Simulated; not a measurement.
# Sc4Pt6Si4, r2SCAN: a self-consistent calculation at fixed positions

Program: an electronic-structure code (development build), plane waves with its own PAW datasets. The cell is a slab in vacuum. It was generated, and needn't be a real material.

## Input

Lengths are in Å, energies in eV and positions fractional. Keys for the starting density, mixing and convergence are left out.

```yaml
crystal:
  lattice:
    - [7.521762, 0.0, 0.0]
    - [0.031447, -8.663825, 0.0]
    - [0.0, 0.0, 16.177288]
  atoms:
    - { symbol: Sc, position: [0.460639, 0.838443, 0.055923] }
    - { symbol: Sc, position: [0.620824, 0.16593, 0.014082] }
    - { symbol: Sc, position: [0.12042, 0.656373, 0.162149] }
    - { symbol: Sc, position: [0.262682, 0.327365, 0.104738] }
    - { symbol: Pt, position: [0.461038, 0.585096, 0.202951] }
    - { symbol: Pt, position: [0.914137, 0.413372, 0.071536] }
    - { symbol: Pt, position: [0.816839, 0.921113, 0.097589] }
    - { symbol: Pt, position: [0.542161, 0.08604, 0.17935] }
    - { symbol: Pt, position: [0.181715, 0.002876, 0.134062] }
    - { symbol: Pt, position: [0.542514, 0.494392, 0.027521] }
    - { symbol: Si, position: [0.108082, 0.846045, 0.022499] }
    - { symbol: Si, position: [0.985402, 0.151328, 0.04054] }
    - { symbol: Si, position: [0.73479, 0.635409, 0.122159] }
    - { symbol: Si, position: [0.625005, 0.354063, 0.151365] }
kpoints:
  mp_grid: { grid: [3, 2, 1], shift: [0.5, 0.5, 0.0] }
magnetization:
  spin_polarized: false
scf:
  occupations: { method: methfessel_paxton, width: 0.1604 }
  lower_state_search: "off"
hamiltonian:
  pseudopotentials: { kind: paw }
  xc: r2scan
basis:
  ecutwfc: 500
```

## Result

- Free energy: -86337.8588 eV per cell, -6166.9899 eV per atom (its zero depends on the PAW datasets)
- Energy extrapolated to zero smearing: -86337.8633 eV per cell
- Valence electrons: 168
- k-points at the start of the run: 3
- Spin: not polarised

Electrons near each atom are the smooth valence density's integral over a sphere (radii in Å: Sc 1.40, Pt 1.40, Si 1.40). The spheres may overlap, only waves up to 11 Å⁻¹ are summed, and the values aren't ionic charges.

| Atom | Electrons |
|---|---|
| Sc 1 | 9.39 |
| Sc 2 | 9.41 |
| Sc 3 | 9.34 |
| Sc 4 | 9.40 |
| Pt 5 | 16.95 |
| Pt 6 | 17.06 |
| Pt 7 | 16.98 |
| Pt 8 | 16.87 |
| Pt 9 | 17.07 |
| Pt 10 | 17.03 |
| Si 11 | 3.29 |
| Si 12 | 3.44 |
| Si 13 | 3.52 |
| Si 14 | 3.53 |

Long-wave Fourier components of the smooth valence density, as its integral over the cell times exp(-iG·r), in electrons:

| h k l | d, Å | Re | Im |
|---|---|---|---|
| 0 0 1 | 16.177 | 120 | -94.6 |
| 0 1 0 | 8.664 | -0.03 | -2.44 |
| 0 0 2 | 8.089 | 26.1 | -109 |
| 0 1 1 | 7.638 | 3.77 | -9.51 |
| 0 1 -1 | 7.638 | -3.85 | -2.52 |
| 1 0 0 | 7.522 | -27.1 | 4.89 |
| 1 0 1 | 6.821 | -18.5 | 26.4 |
| 1 0 -1 | 6.821 | -6.90 | -6.64 |
| 0 1 2 | 5.912 | -4.28 | -19.6 |
| 0 1 -2 | 5.912 | -5.21 | -1.91 |
| 1 1 0 | 5.690 | 15.7 | 1.49 |
| 1 -1 0 | 5.670 | 2.10 | -1.72 |
| 1 0 2 | 5.508 | 4.50 | 22.8 |
| 1 0 -2 | 5.508 | 8.80 | 14.2 |

This state isn't known to be the ground state.
